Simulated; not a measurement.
# Ca4Si4V4, r2SCAN: a self-consistent calculation at fixed positions

Program: an electronic-structure code (development build), plane waves with its own PAW datasets. The cell is a known structure type with other elements put in, at an estimated volume. It was generated, and needn't be a real material.

## Input

Lengths are in Å, energies in eV and positions fractional. Keys for the starting density, mixing and convergence are left out.

```yaml
crystal:
  lattice:
    - [7.41025, 0.0, 0.0]
    - [0.0, 4.388733, 0.0]
    - [0.0, 0.0, 8.242655]
  atoms:
    - { symbol: Ca, position: [0.01945, 0.25, 0.68077] }
    - { symbol: Ca, position: [0.48055, 0.75, 0.18077] }
    - { symbol: Ca, position: [0.51945, 0.25, 0.81923] }
    - { symbol: Ca, position: [0.98055, 0.75, 0.31923] }
    - { symbol: Si, position: [0.27073, 0.25, 0.38565] }
    - { symbol: Si, position: [0.22927, 0.75, 0.88565] }
    - { symbol: Si, position: [0.77073, 0.25, 0.11435] }
    - { symbol: Si, position: [0.72927, 0.75, 0.61435] }
    - { symbol: V, position: [0.14423, 0.25, 0.06378] }
    - { symbol: V, position: [0.35577, 0.75, 0.56378] }
    - { symbol: V, position: [0.64423, 0.25, 0.43622] }
    - { symbol: V, position: [0.85577, 0.75, 0.93622] }
kpoints:
  mp_grid: { grid: [3, 4, 3], shift: [0.0, 0.0, 0.0] }
magnetization:
  spin_polarized: false
scf:
  occupations: { method: cold, width: 0.0614 }
  lower_state_search: "off"
hamiltonian:
  pseudopotentials: { kind: paw }
  xc: r2scan
basis:
  ecutwfc: 500
```

## Result

- Free energy: -21510.5697 eV per cell, -1792.5475 eV per atom (its zero depends on the PAW datasets)
- Energy extrapolated to zero smearing: -21510.5685 eV per cell
- Valence electrons: 108
- k-points at the start of the run: 12
- Spin: not polarised

Electrons near each atom are the smooth valence density's integral over a sphere (radii in Å: Ca 1.40, Si 1.40, V 1.40). The spheres may overlap, only waves up to 11 Å⁻¹ are summed, and the values aren't ionic charges.

| Atom | Electrons |
|---|---|
| Ca 1 | 8.45 |
| Ca 2 | 8.45 |
| Ca 3 | 8.45 |
| Ca 4 | 8.45 |
| Si 5 | 3.24 |
| Si 6 | 3.24 |
| Si 7 | 3.24 |
| Si 8 | 3.24 |
| V 9 | 11.79 |
| V 10 | 11.79 |
| V 11 | 11.79 |
| V 12 | 11.79 |

Long-wave Fourier components of the smooth valence density, as its integral over the cell times exp(-iG·r), in electrons:

| h k l | d, Å | Re | Im |
|---|---|---|---|
| 1 0 1 | 5.511 | 13.1 | 0.00 |
| 1 0 -1 | 5.511 | 13.1 | 0.00 |
| 0 0 2 | 4.121 | 11.1 | 0.00 |
| 0 1 1 | 3.874 | 4.25 | 0.00 |
| 0 1 -1 | 3.874 | -4.25 | 0.00 |
| 2 0 0 | 3.705 | 9.51 | 0.00 |
| 1 0 2 | 3.602 | -16.6 | 0.00 |
| 1 0 -2 | 3.602 | 16.6 | 0.00 |
| 1 1 1 | 3.433 | -20.4 | 0.00 |
| 1 1 -1 | 3.433 | -20.4 | 0.00 |
| 1 -1 1 | 3.433 | 20.4 | 0.00 |
| 1 -1 -1 | 3.433 | 20.4 | 0.00 |
| 2 0 1 | 3.379 | -7.18 | 0.00 |
| 2 0 -1 | 3.379 | 7.18 | 0.00 |

This state isn't known to be the ground state.
